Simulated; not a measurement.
# Rh4Gd4, PBE: a self-consistent calculation at fixed positions

Program: an electronic-structure code (development build), plane waves with its own PAW datasets. The cell is a known structure type with other elements put in, then strained and with its atoms displaced. It was generated, and needn't be a real material.

## Input

Lengths are in Å, energies in eV and positions fractional. Keys for the starting density, mixing and convergence are left out.

```yaml
crystal:
  lattice:
    - [7.107753, -0.100798, 0.258497]
    - [-0.062724, 4.341661, -0.016967]
    - [0.201125, -0.021215, 5.655908]
  atoms:
    - { symbol: Rh, position: [0.030394, 0.255883, 0.658083] }
    - { symbol: Rh, position: [0.46531, 0.728109, 0.145791] }
    - { symbol: Rh, position: [0.526009, 0.228362, 0.845406] }
    - { symbol: Rh, position: [0.959681, 0.7636, 0.352188] }
    - { symbol: Gd, position: [0.183532, 0.2472, 0.137735] }
    - { symbol: Gd, position: [0.316239, 0.755392, 0.634564] }
    - { symbol: Gd, position: [0.693769, 0.252333, 0.335094] }
    - { symbol: Gd, position: [0.822071, 0.719639, 0.857247] }
kpoints:
  mp_grid: { grid: [3, 4, 3], shift: [0.5, 0.0, 0.0] }
magnetization:
  spin_polarized: false
scf:
  occupations: { method: fermi_dirac }
  lower_state_search: "off"
hamiltonian:
  pseudopotentials: { kind: paw }
  xc: pbe
basis:
  ecutwfc: 420
```

## Result

- Free energy: -62917.2934 eV per cell, -7864.6617 eV per atom (its zero depends on the PAW datasets)
- Energy extrapolated to zero smearing: -62915.6612 eV per cell
- Valence electrons: 140
- k-points at the start of the run: 19
- Spin: not polarised

Electrons near each atom are the smooth valence density's integral over a sphere (radii in Å: Rh 1.40, Gd 1.40). The spheres may overlap, only waves up to 11 Å⁻¹ are summed, and the values aren't ionic charges.

| Atom | Electrons |
|---|---|
| Rh 1 | 16.26 |
| Rh 2 | 16.27 |
| Rh 3 | 16.25 |
| Rh 4 | 16.27 |
| Gd 5 | 15.94 |
| Gd 6 | 15.91 |
| Gd 7 | 15.91 |
| Gd 8 | 15.96 |

Long-wave Fourier components of the smooth valence density, as its integral over the cell times exp(-iG·r), in electrons:

| h k l | d, Å | Re | Im |
|---|---|---|---|
| 1 0 0 | 7.092 | 1.28 | 0.25 |
| 0 0 1 | 5.645 | 1.92 | -0.36 |
| 1 0 1 | 4.579 | -15.8 | 0.64 |
| 0 1 0 | 4.340 | -1.44 | -0.29 |
| 1 0 -1 | 4.270 | -19.3 | -0.35 |
| 1 -1 0 | 3.749 | -0.31 | -1.35 |
| 1 1 0 | 3.656 | -0.61 | -2.31 |
| 2 0 0 | 3.546 | 11.9 | 4.24 |
| 0 1 -1 | 3.451 | -3.82 | -2.31 |
| 0 1 1 | 3.431 | 0.07 | -2.30 |
| 1 -1 1 | 3.187 | 20.5 | -4.26 |
| 1 1 1 | 3.114 | -18.3 | -6.28 |
| 2 0 1 | 3.105 | -9.67 | 1.74 |
| 1 -1 -1 | 3.063 | 16.1 | 2.15 |

This state isn't known to be the ground state.
